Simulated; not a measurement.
# Se8Ta6, a composed functional: a self-consistent calculation at fixed positions

Program: an electronic-structure code (development build), plane waves with its own PAW datasets. The cell is a known structure type with other elements put in, then strained and with its atoms displaced. It was generated, and needn't be a real material.

## Input

Lengths are in Å, energies in eV and positions fractional. Keys for the starting density, mixing and convergence are left out.

```yaml
crystal:
  lattice:
    - [5.230587, 9.026851, -0.033079]
    - [-5.159182, 8.985625, 0.070746]
    - [-0.035966, 0.007534, 3.572753]
  atoms:
    - { symbol: Se, position: [0.31164, 0.352865, 0.243405] }
    - { symbol: Se, position: [0.640485, 0.6943, 0.768649] }
    - { symbol: Se, position: [0.302566, 0.946145, 0.283294] }
    - { symbol: Se, position: [0.085631, 0.28267, 0.868479] }
    - { symbol: Se, position: [0.721926, 0.342729, 0.214649] }
    - { symbol: Se, position: [0.67804, 0.047359, 0.814808] }
    - { symbol: Se, position: [0.947755, 0.724108, 0.221689] }
    - { symbol: Se, position: [0.257216, 0.692371, 0.75579] }
    - { symbol: Ta, position: [0.465968, 0.631192, 0.210337] }
    - { symbol: Ta, position: [0.393917, 0.10029, 0.806749] }
    - { symbol: Ta, position: [0.876393, 0.504522, 0.277349] }
    - { symbol: Ta, position: [0.52484, 0.365947, 0.809313] }
    - { symbol: Ta, position: [0.633664, 0.883334, 0.225975] }
    - { symbol: Ta, position: [0.120089, 0.498413, 0.758291] }
kpoints:
  mp_grid: { grid: [2, 2, 5], shift: [0.5, 0.5, 0.0] }
magnetization:
  spin_polarized: false
scf:
  occupations: { method: fermi_dirac, width: 0.0311 }
  lower_state_search: "off"
hamiltonian:
  pseudopotentials: { kind: paw }
  xc: { exchange: { b88: 0.6, slater: 0.4 }, correlation: pbe }
basis:
  ecutwfc: 420
```

## Result

- Free energy: -102335.6351 eV per cell, -7309.6882 eV per atom (its zero depends on the PAW datasets)
- Energy extrapolated to zero smearing: -102335.6217 eV per cell
- Valence electrons: 206
- k-points at the start of the run: 10
- Spin: not polarised

Electrons near each atom are the smooth valence density's integral over a sphere (radii in Å: Se 1.40, Ta 1.40). The spheres may overlap, only waves up to 11 Å⁻¹ are summed, and the values aren't ionic charges.

| Atom | Electrons |
|---|---|
| Se 1 | 15.28 |
| Se 2 | 15.22 |
| Se 3 | 14.89 |
| Se 4 | 15.13 |
| Se 5 | 15.11 |
| Se 6 | 15.12 |
| Se 7 | 15.01 |
| Se 8 | 15.00 |
| Ta 9 | 11.05 |
| Ta 10 | 10.98 |
| Ta 11 | 10.92 |
| Ta 12 | 11.05 |
| Ta 13 | 11.20 |
| Ta 14 | 11.25 |

Long-wave Fourier components of the smooth valence density, as its integral over the cell times exp(-iG·r), in electrons:

| h k l | d, Å | Re | Im |
|---|---|---|---|
| 1 0 0 | 9.030 | -26.3 | -5.16 |
| 1 1 0 | 9.006 | -28.9 | 2.24 |
| 0 1 0 | 8.968 | -26.0 | 5.42 |
| 2 1 0 | 5.216 | -19.5 | 3.43 |
| 1 -1 0 | 5.194 | -14.1 | 3.10 |
| 1 2 0 | 5.180 | -8.74 | 2.12 |
| 2 0 0 | 4.515 | -20.0 | -12.2 |
| 2 2 0 | 4.503 | -2.08 | -4.85 |
| 0 2 0 | 4.484 | -11.3 | 9.50 |
| 0 0 1 | 3.572 | 25.4 | -4.05 |
| 3 1 0 | 3.416 | -15.4 | 7.34 |
| 3 2 0 | 3.412 | -9.68 | 0.37 |
| 2 -1 0 | 3.405 | -6.82 | -4.13 |
| 1 -2 0 | 3.395 | -11.5 | 1.23 |

This state isn't known to be the ground state.
